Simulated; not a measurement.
# Mg2V4O8, PBE: a self-consistent calculation at fixed positions

Program: an electronic-structure code (development build), plane waves with its own PAW datasets. The cell matches entry 9012338 of the Crystallography Open Database, at 1.012 times its volume per atom.

## Input

Lengths are in Å, energies in eV and positions fractional. Keys for the starting density, mixing and convergence are left out.

```yaml
crystal:
  lattice:
    - [0.0, 4.22653218, 4.22653218]
    - [4.22653218, 0.0, 4.22653218]
    - [4.22653218, 4.22653218, 0.0]
  atoms:
    - { symbol: Mg, position: [0.0, 0.0, 0.0] }
    - { symbol: Mg, position: [0.25, 0.25, 0.25] }
    - { symbol: V, position: [0.625, 0.625, 0.625], spin: 2.0 }
    - { symbol: V, position: [0.125, 0.625, 0.625], spin: -2.0 }
    - { symbol: V, position: [0.625, 0.625, 0.125], spin: 2.0 }
    - { symbol: V, position: [0.625, 0.125, 0.625], spin: -2.0 }
    - { symbol: O, position: [0.384, 0.384, 0.384] }
    - { symbol: O, position: [0.402, 0.866, 0.866] }
    - { symbol: O, position: [0.384, 0.384, 0.848] }
    - { symbol: O, position: [0.866, 0.402, 0.866] }
    - { symbol: O, position: [0.848, 0.384, 0.384] }
    - { symbol: O, position: [0.866, 0.866, 0.866] }
    - { symbol: O, position: [0.384, 0.848, 0.384] }
    - { symbol: O, position: [0.866, 0.866, 0.402] }
kpoints:
  mp_grid: { grid: [4, 4, 4], shift: [0.0, 0.0, 0.0] }
magnetization:
  spin_polarized: true
scf:
  occupations: { method: fermi_dirac }
hamiltonian:
  pseudopotentials: { kind: paw }
  xc: pbe
basis:
  ecutwfc: 420
```

## Result

- Free energy: -20050.5701 eV per cell, -1432.1836 eV per atom (its zero depends on the PAW datasets)
- Energy extrapolated to zero smearing: -20050.4127 eV per cell
- Valence electrons: 120
- k-points at the start of the run: 18
- Spin: collinear
- Total spin moment of the cell: about 0.0 μB

Electrons near each atom are the smooth valence density's integral over a sphere (radii in Å: Mg 1.40, V 1.40, O 0.95). The spheres may overlap, only waves up to 11 Å⁻¹ are summed, and the values aren't ionic charges. The spin moments are the program's own, from other spheres that don't overlap.

| Atom | Electrons | Spin moment, μB |
|---|---|---|
| Mg 1 | 9.84 | 0.00 |
| Mg 2 | 9.84 | 0.00 |
| V 3 | 12.73 | 1.36 |
| V 4 | 12.73 | -1.36 |
| V 5 | 12.73 | 1.36 |
| V 6 | 12.73 | -1.36 |
| O 7 | 5.76 | 0.00 |
| O 8 | 5.76 | 0.00 |
| O 9 | 5.76 | 0.00 |
| O 10 | 5.76 | 0.00 |
| O 11 | 5.76 | 0.00 |
| O 12 | 5.76 | 0.00 |
| O 13 | 5.76 | 0.00 |
| O 14 | 5.76 | 0.00 |

Long-wave Fourier components of the smooth valence density, as its integral over the cell times exp(-iG·r), in electrons:

| h k l | d, Å | Re | Im |
|---|---|---|---|
| 0 0 1 | 4.880 | -9.20 | 9.20 |
| 0 1 0 | 4.880 | -9.20 | 9.20 |
| 1 0 0 | 4.880 | -9.20 | 9.20 |
| 1 1 1 | 4.880 | -9.20 | -9.20 |
| 0 1 -1 | 2.989 | 14.6 | 0.00 |
| 1 0 -1 | 2.989 | 14.6 | 0.00 |
| 1 1 2 | 2.989 | 14.6 | 0.00 |
| 1 2 1 | 2.989 | 14.6 | 0.00 |
| 1 -1 0 | 2.989 | 14.6 | 0.00 |
| 2 1 1 | 2.989 | 14.6 | 0.00 |
| 0 1 2 | 2.549 | 16.3 | 16.3 |
| 0 2 1 | 2.549 | 16.3 | 16.3 |
| 1 0 2 | 2.549 | 16.3 | 16.3 |
| 1 1 -1 | 2.549 | 16.3 | -16.3 |

This state isn't known to be the ground state.
